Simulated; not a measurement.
# Cs2F12Nb2, PBE: a self-consistent calculation at fixed positions

Program: an electronic-structure code (development build), plane waves with its own PAW datasets. The cell is strained, with displaced atoms. It was generated, and needn't be a real material.

## Input

Lengths are in Å, energies in eV and positions fractional. Keys for the starting density, mixing and convergence are left out.

```yaml
crystal:
  lattice:
    - [8.020518, 4.627042, 5.610429]
    - [-4.024703, 2.31388, 2.825796]
    - [-0.006911, -4.6658, 2.847553]
  atoms:
    - { symbol: Cs, position: [0.986655, 0.979607, 0.986861] }
    - { symbol: Cs, position: [0.490613, 0.981738, 0.995247] }
    - { symbol: F, position: [0.115652, 0.599246, 0.315366] }
    - { symbol: F, position: [0.609906, 0.599783, 0.312605] }
    - { symbol: F, position: [0.146534, 0.249413, 0.57872] }
    - { symbol: F, position: [0.660087, 0.189487, 0.582369] }
    - { symbol: F, position: [0.277437, 0.309247, 0.211829] }
    - { symbol: F, position: [0.785545, 0.302347, 0.196533] }
    - { symbol: F, position: [0.404829, 0.407499, 0.688147] }
    - { symbol: F, position: [0.904277, 0.429174, 0.675067] }
    - { symbol: F, position: [0.333268, 0.776311, 0.439071] }
    - { symbol: F, position: [0.832695, 0.784936, 0.42584] }
    - { symbol: F, position: [0.2138, 0.684299, 0.816493] }
    - { symbol: F, position: [0.709393, 0.703098, 0.769194] }
    - { symbol: Nb, position: [0.258784, 0.500525, 0.504153] }
    - { symbol: Nb, position: [0.741466, 0.480341, 0.512779] }
kpoints:
  mp_grid: { grid: [2, 4, 4], shift: [0.5, 0.5, 0.5] }
magnetization:
  spin_polarized: false
scf:
  occupations: { method: fermi_dirac }
  lower_state_search: "off"
hamiltonian:
  pseudopotentials: { kind: paw }
  xc: pbe
basis:
  ecutwfc: 420
```

## Result

- Free energy: -30162.8389 eV per cell, -1885.1774 eV per atom (its zero depends on the PAW datasets)
- Energy extrapolated to zero smearing: -30162.8389 eV per cell
- Valence electrons: 128
- k-points at the start of the run: 16
- Spin: not polarised

Electrons near each atom are the smooth valence density's integral over a sphere (radii in Å: Cs 1.40, F 0.96, Nb 1.40). The spheres may overlap, only waves up to 11 Å⁻¹ are summed, and the values aren't ionic charges.

| Atom | Electrons |
|---|---|
| Cs 1 | 6.68 |
| Cs 2 | 6.68 |
| F 3 | 6.72 |
| F 4 | 6.73 |
| F 5 | 6.76 |
| F 6 | 6.76 |
| F 7 | 6.75 |
| F 8 | 6.68 |
| F 9 | 6.73 |
| F 10 | 6.69 |
| F 11 | 6.86 |
| F 12 | 6.71 |
| F 13 | 6.69 |
| F 14 | 6.75 |
| Nb 15 | 12.90 |
| Nb 16 | 12.31 |

Long-wave Fourier components of the smooth valence density, as its integral over the cell times exp(-iG·r), in electrons:

| h k l | d, Å | Re | Im |
|---|---|---|---|
| 1 0 0 | 10.715 | -0.70 | 0.26 |
| 0 0 1 | 5.413 | -34.3 | 2.43 |
| 0 1 0 | 5.381 | -33.8 | 1.82 |
| 2 0 0 | 5.357 | -35.7 | -0.94 |
| 1 0 -1 | 5.051 | 1.76 | -0.84 |
| 1 -1 0 | 5.029 | -1.12 | 4.07 |
| 1 0 1 | 4.638 | -0.10 | -1.74 |
| 1 1 0 | 4.615 | 0.06 | 2.85 |
| 0 1 -1 | 4.027 | 27.1 | 1.55 |
| 2 0 -1 | 4.026 | 28.3 | -1.40 |
| 2 -1 0 | 4.017 | 25.0 | 2.05 |
| 1 -1 1 | 3.771 | -0.76 | -2.06 |
| 1 1 -1 | 3.768 | 1.80 | 0.94 |
| 0 1 1 | 3.635 | 26.2 | 0.01 |

This state isn't known to be the ground state.
